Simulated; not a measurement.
# Re3La, PBE: a self-consistent calculation at fixed positions

Program: an electronic-structure code (development build), plane waves with its own PAW datasets. The cell is a known structure type with other elements put in, then strained and with its atoms displaced. It was generated, and needn't be a real material.

## Input

Lengths are in Å, energies in eV and positions fractional. Keys for the starting density, mixing and convergence are left out.

```yaml
crystal:
  lattice:
    - [4.362683, -0.001336, -0.010279]
    - [-0.001336, 4.379752, 0.009342]
    - [-0.010279, 0.009342, 4.358435]
  atoms:
    - { symbol: Re, position: [0.066076, 0.439491, 0.469284] }
    - { symbol: Re, position: [0.522905, 0.034723, 0.440568] }
    - { symbol: Re, position: [0.494129, 0.458588, 0.90929] }
    - { symbol: La, position: [0.982429, 0.965714, 0.961917] }
kpoints:
  mp_grid: { grid: [4, 4, 4], shift: [0.0, 0.0, 0.0] }
magnetization:
  spin_polarized: false
scf:
  occupations: { method: tetrahedron }
  lower_state_search: "off"
hamiltonian:
  pseudopotentials: { kind: paw }
  xc: pbe
basis:
  ecutwfc: 420
```

## Result

- Free energy: -38849.7981 eV per cell, -9712.4495 eV per atom (its zero depends on the PAW datasets)
- Valence electrons: 56
- k-points at the start of the run: 36
- Spin: not polarised

Electrons near each atom are the smooth valence density's integral over a sphere (radii in Å: Re 1.40, La 1.40). The spheres may overlap, only waves up to 11 Å⁻¹ are summed, and the values aren't ionic charges.

| Atom | Electrons |
|---|---|
| Re 1 | 13.46 |
| Re 2 | 13.46 |
| Re 3 | 13.44 |
| La 4 | 8.52 |

Long-wave Fourier components of the smooth valence density, as its integral over the cell times exp(-iG·r), in electrons:

| h k l | d, Å | Re | Im |
|---|---|---|---|
| 0 1 0 | 4.380 | -3.68 | -8.04 |
| 1 0 0 | 4.363 | -5.32 | -2.60 |
| 0 0 1 | 4.358 | -5.42 | 1.43 |
| 0 1 1 | 3.096 | -3.12 | -1.06 |
| 1 -1 0 | 3.092 | -1.84 | 3.10 |
| 1 0 -1 | 3.091 | -2.62 | 4.43 |
| 1 1 0 | 3.090 | -4.23 | 7.23 |
| 0 1 -1 | 3.083 | -2.48 | 8.85 |
| 1 0 1 | 3.076 | -2.97 | 0.43 |
| 1 -1 -1 | 2.529 | 17.3 | -13.2 |
| 1 1 -1 | 2.521 | 20.4 | -7.37 |
| 1 1 1 | 2.520 | 19.7 | 7.63 |
| 1 -1 1 | 2.514 | 20.2 | 1.71 |
| 0 2 0 | 2.190 | 14.9 | 4.66 |

This state isn't known to be the ground state.
